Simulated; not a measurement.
# ErBi2O4I, a composed functional: a self-consistent calculation at fixed positions

Program: an electronic-structure code (development build), plane waves with its own PAW datasets. The cell is a known structure type with other elements put in, at an estimated volume. It was generated, and needn't be a real material.

## Input

Lengths are in Å, energies in eV and positions fractional. Keys for the starting density, mixing and convergence are left out.

```yaml
crystal:
  lattice:
    - [3.964117, 0.0, 0.0]
    - [0.0, 3.964117, 0.0]
    - [0.0, 0.0, 9.304952]
  atoms:
    - { symbol: Er, position: [0.0, 0.0, 0.0] }
    - { symbol: Bi, position: [0.5, 0.5, 0.7242] }
    - { symbol: Bi, position: [0.5, 0.5, 0.2758] }
    - { symbol: O, position: [0.5, 0.0, 0.839] }
    - { symbol: O, position: [0.0, 0.5, 0.839] }
    - { symbol: O, position: [0.5, 0.0, 0.161] }
    - { symbol: O, position: [0.0, 0.5, 0.161] }
    - { symbol: I, position: [0.0, 0.0, 0.5] }
kpoints:
  mp_grid: { grid: [5, 5, 2], shift: [0.5, 0.5, 0.5] }
magnetization:
  spin_polarized: false
scf:
  occupations: { method: fermi_dirac }
  lower_state_search: "off"
hamiltonian:
  pseudopotentials: { kind: paw }
  xc: { exchange: b88, correlation: lda }
basis:
  ecutwfc: 420
```

## Result

- Free energy: -47181.4381 eV per cell, -5897.6798 eV per atom (its zero depends on the PAW datasets)
- Energy extrapolated to zero smearing: -47181.1708 eV per cell
- Valence electrons: 93
- k-points at the start of the run: 6
- Spin: not polarised

Electrons near each atom are the smooth valence density's integral over a sphere (radii in Å: Er 1.40, Bi 1.40, O 0.95, I 1.40). The spheres may overlap, only waves up to 11 Å⁻¹ are summed, and the values aren't ionic charges.

| Atom | Electrons |
|---|---|
| Er 1 | 19.82 |
| Bi 2 | 12.73 |
| Bi 3 | 12.73 |
| O 4 | 5.68 |
| O 5 | 5.68 |
| O 6 | 5.68 |
| O 7 | 5.68 |
| I 8 | 15.22 |

Long-wave Fourier components of the smooth valence density, as its integral over the cell times exp(-iG·r), in electrons:

| h k l | d, Å | Re | Im |
|---|---|---|---|
| 0 0 1 | 9.305 | 12.8 | 0.00 |
| 0 0 2 | 4.652 | 1.03 | 0.00 |
| 0 1 0 | 3.964 | 9.47 | 0.00 |
| 1 0 0 | 3.964 | 9.47 | 0.00 |
| 0 1 1 | 3.647 | 7.55 | 0.00 |
| 0 1 -1 | 3.647 | 7.55 | 0.00 |
| 1 0 1 | 3.647 | 7.55 | 0.00 |
| 1 0 -1 | 3.647 | 7.55 | 0.00 |
| 0 0 3 | 3.102 | -6.48 | 0.00 |
| 0 1 2 | 3.017 | 39.7 | 0.00 |
| 0 1 -2 | 3.017 | 39.7 | 0.00 |
| 1 0 2 | 3.017 | 39.7 | 0.00 |
| 1 0 -2 | 3.017 | 39.7 | 0.00 |
| 1 1 0 | 2.803 | 20.6 | 0.00 |

This state isn't known to be the ground state.
